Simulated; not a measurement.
# Cr4V2C4, r2SCAN: a self-consistent calculation at fixed positions

Program: an electronic-structure code (development build), plane waves with its own PAW datasets. The cell is a slab in vacuum. It was generated, and needn't be a real material.

## Input

Lengths are in Å, energies in eV and positions fractional. Keys for the starting density, mixing and convergence are left out.

```yaml
crystal:
  lattice:
    - [4.786942, 0.0, 0.0]
    - [0.90363, -7.416784, 0.0]
    - [0.0, 0.0, 14.231504]
  atoms:
    - { symbol: Cr, position: [0.787258, 0.120001, 0.084287] }
    - { symbol: Cr, position: [0.379414, 0.6593, 0.11406] }
    - { symbol: Cr, position: [0.335071, 0.993651, 0.052175] }
    - { symbol: Cr, position: [0.789383, 0.430321, 0.02846] }
    - { symbol: V, position: [0.303772, 0.339387, 0.104862] }
    - { symbol: V, position: [0.854587, 0.786283, 0.053794] }
    - { symbol: C, position: [0.616729, 0.378976, 0.159808] }
    - { symbol: C, position: [0.616581, 0.852195, 0.169381] }
    - { symbol: C, position: [0.148845, 0.11595, 0.157745] }
    - { symbol: C, position: [0.035978, 0.534111, 0.084538] }
kpoints:
  mp_grid: { grid: [4, 3, 1], shift: [0.5, 0.5, 0.0] }
magnetization:
  spin_polarized: false
scf:
  occupations: { method: gaussian, width: 0.0713 }
  lower_state_search: "off"
hamiltonian:
  pseudopotentials: { kind: paw }
  xc: r2scan
basis:
  ecutwfc: 500
```

## Result

- Free energy: -20352.8370 eV per cell, -2035.2837 eV per atom (its zero depends on the PAW datasets)
- Energy extrapolated to zero smearing: -20352.8158 eV per cell
- Valence electrons: 98
- k-points at the start of the run: 6
- Spin: not polarised

Electrons near each atom are the smooth valence density's integral over a sphere (radii in Å: Cr 1.40, V 1.40, C 1.06). The spheres may overlap, only waves up to 11 Å⁻¹ are summed, and the values aren't ionic charges.

| Atom | Electrons |
|---|---|
| Cr 1 | 13.53 |
| Cr 2 | 13.52 |
| Cr 3 | 13.51 |
| Cr 4 | 13.99 |
| V 5 | 13.27 |
| V 6 | 12.36 |
| C 7 | 3.75 |
| C 8 | 3.44 |
| C 9 | 3.61 |
| C 10 | 4.26 |

Long-wave Fourier components of the smooth valence density, as its integral over the cell times exp(-iG·r), in electrons:

| h k l | d, Å | Re | Im |
|---|---|---|---|
| 0 0 1 | 14.232 | 79.9 | -46.8 |
| 0 1 0 | 7.417 | -1.17 | -2.73 |
| 0 0 2 | 7.116 | 39.2 | -68.1 |
| 0 1 1 | 6.577 | -2.38 | -1.40 |
| 0 1 -1 | 6.577 | 0.86 | -2.55 |
| 0 1 2 | 5.135 | -1.60 | 0.32 |
| 0 1 -2 | 5.135 | 2.65 | -0.80 |
| 1 0 0 | 4.752 | -5.67 | 4.03 |
| 0 0 3 | 4.744 | 1.76 | -60.2 |
| 1 0 1 | 4.507 | -4.93 | 11.8 |
| 1 0 -1 | 4.507 | 0.47 | -0.99 |
| 1 1 0 | 4.241 | 1.39 | -3.75 |
| 1 1 1 | 4.064 | 1.27 | -6.55 |
| 1 1 -1 | 4.064 | -1.13 | -1.05 |

This state isn't known to be the ground state.
